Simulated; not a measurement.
# Si2Pt2Th, r2SCAN: a self-consistent calculation at fixed positions

Program: an electronic-structure code (development build), plane waves with its own PAW datasets. The cell is a crystal's, with a point defect. It was generated, and needn't be a real material.

## Input

Lengths are in Å, energies in eV and positions fractional. Keys for the starting density, mixing and convergence are left out.

```yaml
crystal:
  lattice:
    - [-0.00663, 4.274208, 0.003345]
    - [4.252369, -0.00663, -0.012189]
    - [2.13731, 2.129826, -5.097715]
  atoms:
    - { symbol: Si, position: [0.74186, 0.249268, 0.499557] }
    - { symbol: Pt, position: [0.251651, 0.764037, 0.492668] }
    - { symbol: Pt, position: [0.377519, 0.369721, 0.249827] }
    - { symbol: Si, position: [0.61648, 0.611359, 0.758899] }
    - { symbol: Th, position: [1.3e-05, 0.99952, 0.996764] }
kpoints:
  mp_grid: { grid: [5, 5, 4], shift: [0.0, 0.0, 0.0] }
magnetization:
  spin_polarized: false
scf:
  occupations: { method: tetrahedron }
  lower_state_search: "off"
hamiltonian:
  pseudopotentials: { kind: paw }
  xc: r2scan
basis:
  ecutwfc: 500
```

## Result

- Free energy: -39599.9235 eV per cell, -7919.9847 eV per atom (its zero depends on the PAW datasets)
- Valence electrons: 56
- k-points at the start of the run: 51
- Spin: not polarised

Electrons near each atom are the smooth valence density's integral over a sphere (radii in Å: Si 1.40, Pt 1.40, Th 1.40). The spheres may overlap, only waves up to 11 Å⁻¹ are summed, and the values aren't ionic charges.

| Atom | Electrons |
|---|---|
| Si 1 | 3.52 |
| Pt 2 | 17.34 |
| Pt 3 | 17.43 |
| Si 4 | 3.60 |
| Th 5 | 8.45 |

Long-wave Fourier components of the smooth valence density, as its integral over the cell times exp(-iG·r), in electrons:

| h k l | d, Å | Re | Im |
|---|---|---|---|
| 0 0 1 | 5.093 | -9.59 | -12.9 |
| 1 0 0 | 3.943 | -5.36 | -19.5 |
| 1 0 1 | 3.939 | -5.14 | 19.8 |
| 0 1 1 | 3.932 | -5.72 | -3.59 |
| 0 1 0 | 3.916 | -3.50 | 2.91 |
| 1 -1 0 | 3.019 | 3.71 | -1.50 |
| 1 1 1 | 3.010 | 3.67 | 0.88 |
| 0 1 2 | 2.661 | 9.81 | 15.6 |
| 1 0 -1 | 2.661 | 10.5 | 2.46 |
| 1 0 2 | 2.657 | 10.9 | -2.57 |
| 0 1 -1 | 2.646 | 8.87 | -14.9 |
| 1 -1 -1 | 2.603 | 13.2 | 9.02 |
| 1 1 2 | 2.595 | 12.8 | -8.64 |
| 1 -1 1 | 2.591 | 12.1 | -7.48 |

This state isn't known to be the ground state.
